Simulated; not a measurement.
# Co2GeIn5, a composed functional: a self-consistent calculation at fixed positions

Program: an electronic-structure code (development build), plane waves with its own PAW datasets. The cell is a crystal's, with a point defect. It was generated, and needn't be a real material.

## Input

Lengths are in Å, energies in eV and positions fractional. Keys for the starting density, mixing and convergence are left out.

```yaml
crystal:
  lattice:
    - [4.371119, 0.019335, -4.364316]
    - [0.005596, 4.356324, -0.013738]
    - [4.35687, -0.008142, 4.350067]
  atoms:
    - { symbol: Co, position: [0.995093, 0.99497, 0.068656] }
    - { symbol: Co, position: [0.495238, 0.019476, 0.563534] }
    - { symbol: Ge, position: [0.24988, 0.533316, 0.755885] }
    - { symbol: In, position: [0.762701, 0.511188, 0.236842] }
    - { symbol: In, position: [0.020238, 0.002387, 0.453357] }
    - { symbol: In, position: [0.525065, 0.077079, 0.025426] }
    - { symbol: In, position: [0.222948, 0.515809, 0.188196] }
    - { symbol: In, position: [0.751189, 0.512643, 0.731308] }
kpoints:
  mp_grid: { grid: [3, 4, 3], shift: [0.0, 0.0, 0.5] }
magnetization:
  spin_polarized: false
scf:
  occupations: { method: fermi_dirac, width: 0.0164 }
  lower_state_search: "off"
hamiltonian:
  pseudopotentials: { kind: paw }
  xc: { exchange: b88, correlation: lyp }
basis:
  ecutwfc: 420
```

## Result

- Free energy: -42637.9956 eV per cell, -5329.7495 eV per atom (its zero depends on the PAW datasets)
- Energy extrapolated to zero smearing: -42637.9925 eV per cell
- Valence electrons: 113
- k-points at the start of the run: 19
- Spin: not polarised

Electrons near each atom are the smooth valence density's integral over a sphere (radii in Å: Co 1.39, Ge 1.40, In 1.40). The spheres may overlap, only waves up to 11 Å⁻¹ are summed, and the values aren't ionic charges.

| Atom | Electrons |
|---|---|
| Co 1 | 16.59 |
| Co 2 | 16.20 |
| Ge 3 | 12.74 |
| In 4 | 11.60 |
| In 5 | 11.60 |
| In 6 | 11.54 |
| In 7 | 11.65 |
| In 8 | 11.47 |

Long-wave Fourier components of the smooth valence density, as its integral over the cell times exp(-iG·r), in electrons:

| h k l | d, Å | Re | Im |
|---|---|---|---|
| 1 0 0 | 6.177 | 2.93 | -0.95 |
| 0 0 1 | 6.157 | 4.45 | -3.25 |
| 1 0 1 | 4.364 | 11.5 | -16.3 |
| 1 0 -1 | 4.357 | 5.85 | 14.5 |
| 0 1 0 | 4.356 | 7.20 | -1.19 |
| 1 1 0 | 3.571 | 1.24 | 7.88 |
| 0 1 -1 | 3.561 | -2.81 | 4.98 |
| 0 1 1 | 3.552 | -5.46 | -8.06 |
| 1 -1 0 | 3.550 | -3.36 | -4.44 |
| 1 1 -1 | 3.090 | 11.8 | 17.5 |
| 2 0 0 | 3.088 | 7.90 | -4.05 |
| 1 1 1 | 3.087 | 7.62 | 0.22 |
| 1 -1 1 | 3.079 | 5.10 | -7.38 |
| 0 0 2 | 3.078 | 0.43 | -25.0 |

This state isn't known to be the ground state.
